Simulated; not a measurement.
# Tb2Pt4, PBE: a self-consistent calculation at fixed positions

Program: an electronic-structure code (development build), plane waves with its own PAW datasets. The cell is a known structure type with other elements put in, then strained and with its atoms displaced. It was generated, and needn't be a real material.

## Input

Lengths are in Å, energies in eV and positions fractional. Keys for the starting density, mixing and convergence are left out.

```yaml
crystal:
  lattice:
    - [-0.009919, 4.172485, 4.062799]
    - [4.114853, -0.049218, 4.102098]
    - [4.030554, 4.127484, 0.035081]
  atoms:
    - { symbol: Tb, position: [0.183518, 0.103806, 0.07303] }
    - { symbol: Tb, position: [0.838482, 0.896326, 0.863073] }
    - { symbol: Pt, position: [0.43208, 0.582294, 0.456874] }
    - { symbol: Pt, position: [0.046725, 0.493532, 0.501878] }
    - { symbol: Pt, position: [0.497466, 0.523423, 0.016412] }
    - { symbol: Pt, position: [0.397022, 0.053634, 0.558753] }
kpoints:
  mp_grid: { grid: [4, 4, 4], shift: [0.5, 0.0, 0.5] }
magnetization:
  spin_polarized: false
scf:
  occupations: { method: fermi_dirac }
  lower_state_search: "off"
hamiltonian:
  pseudopotentials: { kind: paw }
  xc: pbe
basis:
  ecutwfc: 420
```

## Result

- Free energy: -69972.0452 eV per cell, -11662.0075 eV per atom (its zero depends on the PAW datasets)
- Energy extrapolated to zero smearing: -69971.1637 eV per cell
- Valence electrons: 110
- k-points at the start of the run: 32
- Spin: not polarised

Electrons near each atom are the smooth valence density's integral over a sphere (radii in Å: Tb 1.40, Pt 1.40). The spheres may overlap, only waves up to 11 Å⁻¹ are summed, and the values aren't ionic charges.

| Atom | Electrons |
|---|---|
| Tb 1 | 16.91 |
| Tb 2 | 16.78 |
| Pt 3 | 17.04 |
| Pt 4 | 17.14 |
| Pt 5 | 16.89 |
| Pt 6 | 17.04 |

Long-wave Fourier components of the smooth valence density, as the integral over the cell of the density times exp(-iG·r), in electrons:

| h k l | d, Å | Re | Im |
|---|---|---|---|
| 0 1 0 | 4.806 | -3.94 | 4.02 |
| 1 0 0 | 4.744 | -11.5 | -20.3 |
| 1 1 1 | 4.731 | 6.52 | -13.6 |
| 0 0 1 | 4.676 | -4.30 | 4.82 |
| 1 0 1 | 4.174 | -7.92 | 17.3 |
| 0 1 1 | 4.076 | 10.4 | 10.7 |
| 1 1 0 | 4.064 | -3.71 | -3.55 |
| 1 -1 0 | 2.950 | 21.5 | 3.46 |
| 0 1 -1 | 2.913 | 19.1 | -11.4 |
| 2 1 1 | 2.911 | -22.8 | -4.40 |
| 1 2 1 | 2.905 | -22.7 | -4.32 |
| 1 1 2 | 2.884 | -21.4 | 0.97 |
| 1 0 -1 | 2.852 | 14.9 | 6.52 |
| 1 -1 1 | 2.526 | 31.0 | -4.41 |

This state isn't known to be the ground state. Spin polarisation was switched off, and a magnetic state may lie much lower.
